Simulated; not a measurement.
# Mo, r2SCAN: a self-consistent calculation at fixed positions

Program: an electronic-structure code (development build), plane waves with its own PAW datasets. The system is an isolated atom, molecule or cluster in a periodic box.

## Input

Lengths are in Å, energies in eV and positions fractional. Keys for the starting density, mixing and convergence are left out.

```yaml
crystal:
  lattice:
    - [11.26623, 0.0, 0.0]
    - [0.0, 9.378073, 0.0]
    - [0.0, 0.0, 11.873967]
  atoms:
    - { symbol: Mo, position: [0.920919, 0.042313, 0.869901] }
kpoints:
  mp_grid: { grid: [1, 1, 1], shift: [0.0, 0.0, 0.0] }
magnetization:
  spin_polarized: false
scf:
  occupations: { method: gaussian, width: 0.0652 }
  lower_state_search: "off"
hamiltonian:
  pseudopotentials: { kind: paw }
  xc: r2scan
basis:
  ecutwfc: 500
```

## Result

- Free energy: -4956.7071 eV per cell, -4956.7071 eV per atom (its zero depends on the PAW datasets)
- Energy extrapolated to zero smearing: -4956.6734 eV per cell
- Valence electrons: 14
- k-points at the start of the run: 1
- Spin: not polarised

Electrons near each atom are the smooth valence density's integral over a sphere (radii in Å: Mo 1.40). The spheres may overlap, only waves up to 11 Å⁻¹ are summed, and the values aren't ionic charges.

| Atom | Electrons |
|---|---|
| Mo 1 | 12.05 |

Long-wave Fourier components of the smooth valence density, as its integral over the cell times exp(-iG·r), in electrons:

| h k l | d, Å | Re | Im |
|---|---|---|---|
| 0 0 1 | 11.874 | 9.12 | 9.72 |
| 1 0 0 | 11.266 | 11.6 | 6.32 |
| 0 1 0 | 9.378 | 12.5 | -3.40 |
| 1 0 1 | 8.173 | 3.21 | 12.2 |
| 1 0 -1 | 8.173 | 12.0 | -3.98 |
| 0 1 1 | 7.359 | 10.5 | 6.49 |
| 0 1 -1 | 7.359 | 5.80 | -10.9 |
| 1 1 0 | 7.208 | 12.0 | 2.81 |
| 1 -1 0 | 7.208 | 8.89 | 8.49 |
| 1 1 1 | 6.161 | 5.88 | 10.2 |
| 1 1 -1 | 6.161 | 9.81 | -6.52 |
| 1 -1 1 | 6.161 | -0.11 | 11.8 |
| 1 -1 -1 | 6.161 | 11.8 | -0.64 |
| 0 0 2 | 5.937 | -0.74 | 11.6 |

A later search on this cell and these settings reached a state 34 meV per atom lower, so the state above isn't the ground state.
